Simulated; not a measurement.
# As7Pr4Ag4, a composed functional: a self-consistent calculation at fixed positions

Program: an electronic-structure code (development build), plane waves with its own PAW datasets. The cell is a crystal's, with a point defect. It was generated, and needn't be a real material.

## Input

Lengths are in Å, energies in eV and positions fractional. Keys for the starting density, mixing and convergence are left out.

```yaml
crystal:
  lattice:
    - [20.910895, -0.22618, 0.378144]
    - [-0.043111, 4.050732, -0.012887]
    - [0.073179, -0.013084, 4.035357]
  atoms:
    - { symbol: As, position: [0.49307, 0.757703, 0.712419] }
    - { symbol: As, position: [0.515179, 0.251247, 0.281752] }
    - { symbol: As, position: [0.993208, 0.771248, 0.80844] }
    - { symbol: Pr, position: [0.115288, 0.220686, 0.743091] }
    - { symbol: Pr, position: [0.394279, 0.769415, 0.214001] }
    - { symbol: Pr, position: [0.617205, 0.251111, 0.752092] }
    - { symbol: Pr, position: [0.876343, 0.731853, 0.268387] }
    - { symbol: Ag, position: [0.242432, 0.212826, 0.183195] }
    - { symbol: Ag, position: [0.247625, 0.750042, 0.676052] }
    - { symbol: Ag, position: [0.740349, 0.275661, 0.260653] }
    - { symbol: Ag, position: [0.745702, 0.788044, 0.718132] }
    - { symbol: As, position: [0.34411, 0.247193, 0.719117] }
    - { symbol: As, position: [0.157493, 0.702177, 0.185546] }
    - { symbol: As, position: [0.838405, 0.281614, 0.756789] }
    - { symbol: As, position: [0.657917, 0.762982, 0.214444] }
kpoints:
  mp_grid: { grid: [1, 5, 5], shift: [0.0, 0.5, 0.0] }
magnetization:
  spin_polarized: false
scf:
  occupations: { method: fermi_dirac }
  lower_state_search: "off"
hamiltonian:
  pseudopotentials: { kind: paw }
  xc:
    exchange: { pbe: { weight: 1.0, kappa: 0.665, mu: 0.1402 } }
    correlation: lda
basis:
  ecutwfc: 420
```

## Result

- Free energy: -91941.8696 eV per cell, -6129.4580 eV per atom (its zero depends on the PAW datasets)
- Energy extrapolated to zero smearing: -91940.9838 eV per cell
- Valence electrons: 233
- k-points at the start of the run: 13
- Spin: not polarised

Electrons near each atom are the smooth valence density's integral over a sphere (radii in Å: As 1.40, Pr 1.40, Ag 1.40). The spheres may overlap, only waves up to 11 Å⁻¹ are summed, and the values aren't ionic charges.

| Atom | Electrons |
|---|---|
| As 1 | 14.06 |
| As 2 | 14.05 |
| As 3 | 13.85 |
| Pr 4 | 10.45 |
| Pr 5 | 10.48 |
| Pr 6 | 10.52 |
| Pr 7 | 10.46 |
| Ag 8 | 18.16 |
| Ag 9 | 18.13 |
| Ag 10 | 18.21 |
| Ag 11 | 18.20 |
| As 12 | 14.11 |
| As 13 | 14.25 |
| As 14 | 14.21 |
| As 15 | 14.26 |

Long-wave Fourier components of the smooth valence density, as its integral over the cell times exp(-iG·r), in electrons:

| h k l | d, Å | Re | Im |
|---|---|---|---|
| 1 0 0 | 20.897 | -16.5 | 2.88 |
| 2 0 0 | 10.448 | -47.6 | -6.09 |
| 3 0 0 | 6.966 | -14.7 | 0.21 |
| 4 0 0 | 5.224 | 31.1 | 9.64 |
| 5 0 0 | 4.179 | -8.50 | 1.26 |
| 0 1 0 | 4.050 | 3.45 | 11.7 |
| 0 0 1 | 4.033 | 0.72 | 11.8 |
| 1 -1 0 | 3.992 | -3.70 | -14.4 |
| 1 0 1 | 3.987 | 11.9 | 7.73 |
| 1 1 0 | 3.960 | -1.88 | 8.59 |
| 1 0 -1 | 3.934 | 8.05 | -15.8 |
| 2 0 1 | 3.809 | -15.8 | 3.58 |
| 2 -1 0 | 3.804 | -6.54 | -12.9 |
| 2 1 0 | 3.749 | 6.35 | 11.1 |

This state isn't known to be the ground state.
